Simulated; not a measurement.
# Rb2Cu4O4, a composed functional: a self-consistent calculation at fixed positions

Program: an electronic-structure code (development build), plane waves with its own PAW datasets. The cell is a known structure type with other elements put in, then strained and with its atoms displaced. It was generated, and needn't be a real material.

## Input

Lengths are in Å, energies in eV and positions fractional. Keys for the starting density, mixing and convergence are left out.

```yaml
crystal:
  lattice:
    - [0.001285, 6.421941, 0.012251]
    - [5.897869, 0.001173, 0.020116]
    - [2.933259, 3.202484, -4.746212]
  atoms:
    - { symbol: Rb, position: [0.374891, 0.134252, 0.761211] }
    - { symbol: Rb, position: [0.650524, 0.914156, 0.200288] }
    - { symbol: Cu, position: [0.487927, 0.48478, 0.011851] }
    - { symbol: Cu, position: [0.990806, 0.505401, 0.998959] }
    - { symbol: O, position: [0.835268, 0.297459, 0.406278] }
    - { symbol: O, position: [0.271135, 0.300161, 0.394595] }
    - { symbol: O, position: [0.165083, 0.695425, 0.580978] }
    - { symbol: O, position: [0.763769, 0.698985, 0.589443] }
    - { symbol: Cu, position: [0.992336, 0.996209, 0.506147] }
    - { symbol: Cu, position: [0.017185, 0.506781, 0.489341] }
kpoints:
  mp_grid: { grid: [4, 4, 4], shift: [0.0, 0.5, 0.0] }
magnetization:
  spin_polarized: false
scf:
  occupations: { method: fermi_dirac }
  lower_state_search: "off"
hamiltonian:
  pseudopotentials: { kind: paw }
  xc: { exchange: r2scan, correlation: pbesol }
total_charge: -2
basis:
  ecutwfc: 500
```

## Result

- Free energy: -35373.8006 eV per cell, -3537.3801 eV per atom (its zero depends on the PAW datasets)
- Energy extrapolated to zero smearing: -35373.7603 eV per cell
- Valence electrons: 120
- k-points at the start of the run: 32
- Spin: not polarised

Electrons near each atom are the smooth valence density's integral over a sphere (radii in Å: Rb 1.40, Cu 1.40, O 0.95). The spheres may overlap, only waves up to 11 Å⁻¹ are summed, and the values aren't ionic charges.

| Atom | Electrons |
|---|---|
| Rb 1 | 7.59 |
| Rb 2 | 7.54 |
| Cu 3 | 18.82 |
| Cu 4 | 18.63 |
| O 5 | 5.69 |
| O 6 | 5.72 |
| O 7 | 5.69 |
| O 8 | 5.68 |
| Cu 9 | 18.80 |
| Cu 10 | 19.00 |

Long-wave Fourier components of the smooth valence density, as its integral over the cell times exp(-iG·r), in electrons:

| h k l | d, Å | Re | Im |
|---|---|---|---|
| 1 0 0 | 5.334 | 31.2 | -0.62 |
| 1 0 1 | 5.315 | -32.2 | 2.32 |
| 0 1 0 | 5.030 | -31.3 | -1.51 |
| 0 1 1 | 4.999 | -30.0 | 0.14 |
| 0 0 1 | 4.762 | -16.2 | -2.13 |
| 1 1 1 | 4.345 | -0.24 | -2.01 |
| 1 -1 0 | 4.343 | -0.33 | -1.30 |
| 1 1 0 | 3.222 | -11.4 | 8.68 |
| 1 -1 1 | 3.213 | 11.7 | -0.44 |
| 2 0 1 | 3.211 | 7.15 | 3.65 |
| 1 -1 -1 | 3.205 | -10.9 | -1.97 |
| 1 1 2 | 3.198 | 11.9 | 0.99 |
| 0 2 1 | 2.949 | 25.7 | 0.71 |
| 1 0 -1 | 2.850 | -37.3 | 0.67 |

This state isn't known to be the ground state.
